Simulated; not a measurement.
# Gd2, r2SCAN: a self-consistent calculation at fixed positions

Program: an electronic-structure code (development build), plane waves with its own PAW datasets. The cell matches entry 1526591 of the Crystallography Open Database, at 0.969 times its volume per atom.

## Input

Lengths are in Å, energies in eV and positions fractional. Keys for the starting density, mixing and convergence are left out.

```yaml
crystal:
  lattice:
    - [7.60806494, 0.0, 0.0]
    - [0.0, 3.86824933, 0.0]
    - [0.0, 0.0, 11.55705534]
  atoms:
    - { symbol: Gd, position: [0.25, 0.5, 0.5] }
    - { symbol: Gd, position: [0.75, 0.5, 0.5] }
kpoints:
  mp_grid: { grid: [3, 5, 2], shift: [0.5, 0.5, 0.5] }
magnetization:
  spin_polarized: true
scf:
  occupations: { method: fermi_dirac }
hamiltonian:
  pseudopotentials: { kind: paw }
  xc: r2scan
basis:
  ecutwfc: 500
```

## Result

- Free energy: -18688.4371 eV per cell, -9344.2185 eV per atom (its zero depends on the PAW datasets)
- Energy extrapolated to zero smearing: -18688.3641 eV per cell
- Valence electrons: 36
- k-points at the start of the run: 15 (the crystal's symmetry wasn't imposed)
- Spin: collinear
- Total spin moment of the cell: about 18.3 μB

Electrons near each atom are the smooth valence density's integral over a sphere (radii in Å: Gd 1.40). The spheres may overlap, only waves up to 11 Å⁻¹ are summed, and the values aren't ionic charges. The spin moments are the program's own, from other spheres that don't overlap.

| Atom | Electrons | Spin moment, μB |
|---|---|---|
| Gd 1 | 15.56 | 8.14 |
| Gd 2 | 15.56 | 8.14 |

Long-wave Fourier components of the smooth valence density, as its integral over the cell times exp(-iG·r), in electrons:

| h k l | d, Å | Re | Im |
|---|---|---|---|
| 0 0 1 | 11.557 | -34.2 | 0.00 |
| 0 0 2 | 5.779 | 30.1 | 0.00 |
| 0 1 0 | 3.868 | -24.3 | 0.00 |
| 0 0 3 | 3.852 | -25.2 | 0.00 |
| 2 0 0 | 3.804 | -23.9 | 0.00 |
| 0 1 1 | 3.668 | 23.7 | 0.00 |
| 0 1 -1 | 3.668 | 23.7 | 0.00 |
| 2 0 1 | 3.613 | 23.4 | 0.00 |
| 2 0 -1 | 3.613 | 23.4 | 0.00 |
| 0 1 2 | 3.215 | -22.0 | 0.00 |
| 0 1 -2 | 3.215 | -22.0 | 0.00 |
| 2 0 2 | 3.177 | -21.7 | 0.00 |
| 2 0 -2 | 3.177 | -21.7 | 0.00 |
| 0 0 4 | 2.889 | 20.5 | 0.00 |

This state isn't known to be the ground state.
